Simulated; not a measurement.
# Se2HoRb, PBE: a self-consistent calculation at fixed positions

Program: an electronic-structure code (development build), plane waves with its own PAW datasets. The cell is disordered. It was generated, and needn't be a real material.

## Input

Lengths are in Å, energies in eV and positions fractional. Keys for the starting density, mixing and convergence are left out.

```yaml
crystal:
  lattice:
    - [4.991888, 0.509954, -0.73152]
    - [0.148186, 5.952664, 0.369399]
    - [0.313555, 0.687117, 4.570366]
  atoms:
    - { symbol: Se, position: [0.384183, 0.814021, 0.004147] }
    - { symbol: Se, position: [0.082264, 0.353351, 0.24717] }
    - { symbol: Ho, position: [0.525315, 0.30798, 0.758195] }
    - { symbol: Rb, position: [0.892088, 0.812457, 0.510134] }
kpoints:
  mp_grid: { grid: [4, 3, 4], shift: [0.5, 0.5, 0.5] }
magnetization:
  spin_polarized: false
scf:
  occupations: { method: fermi_dirac }
  lower_state_search: "off"
hamiltonian:
  pseudopotentials: { kind: paw }
  xc: pbe
basis:
  ecutwfc: 420
```

## Result

- Free energy: -25526.3164 eV per cell, -6381.5791 eV per atom (its zero depends on the PAW datasets)
- Energy extrapolated to zero smearing: -25525.9134 eV per cell
- Valence electrons: 62
- k-points at the start of the run: 24
- Spin: not polarised

Electrons near each atom are the smooth valence density's integral over a sphere (radii in Å: Se 1.40, Ho 1.40, Rb 1.40). The spheres may overlap, only waves up to 11 Å⁻¹ are summed, and the values aren't ionic charges.

| Atom | Electrons |
|---|---|
| Se 1 | 14.87 |
| Se 2 | 14.86 |
| Ho 3 | 18.74 |
| Rb 4 | 7.49 |

Long-wave Fourier components of the smooth valence density, as its integral over the cell times exp(-iG·r), in electrons:

| h k l | d, Å | Re | Im |
|---|---|---|---|
| 0 1 0 | 5.781 | -6.74 | -8.49 |
| 1 0 0 | 5.017 | -10.3 | -9.35 |
| 0 0 1 | 4.511 | 8.43 | 3.26 |
| 1 1 0 | 4.064 | -1.44 | 1.91 |
| 0 1 1 | 4.009 | 7.02 | 7.77 |
| 1 -1 0 | 3.564 | -4.96 | -0.02 |
| 1 0 -1 | 3.511 | -4.82 | 13.6 |
| 0 1 -1 | 3.229 | -1.82 | 3.60 |
| 1 0 1 | 3.217 | -20.8 | -33.8 |
| 1 1 1 | 3.153 | -12.1 | 2.80 |
| 1 -1 -1 | 3.112 | -38.7 | 1.52 |
| 1 1 -1 | 2.901 | 20.9 | -29.7 |
| 0 2 0 | 2.890 | -23.0 | 29.6 |
| 0 2 1 | 2.720 | -3.62 | -1.45 |

This state isn't known to be the ground state.
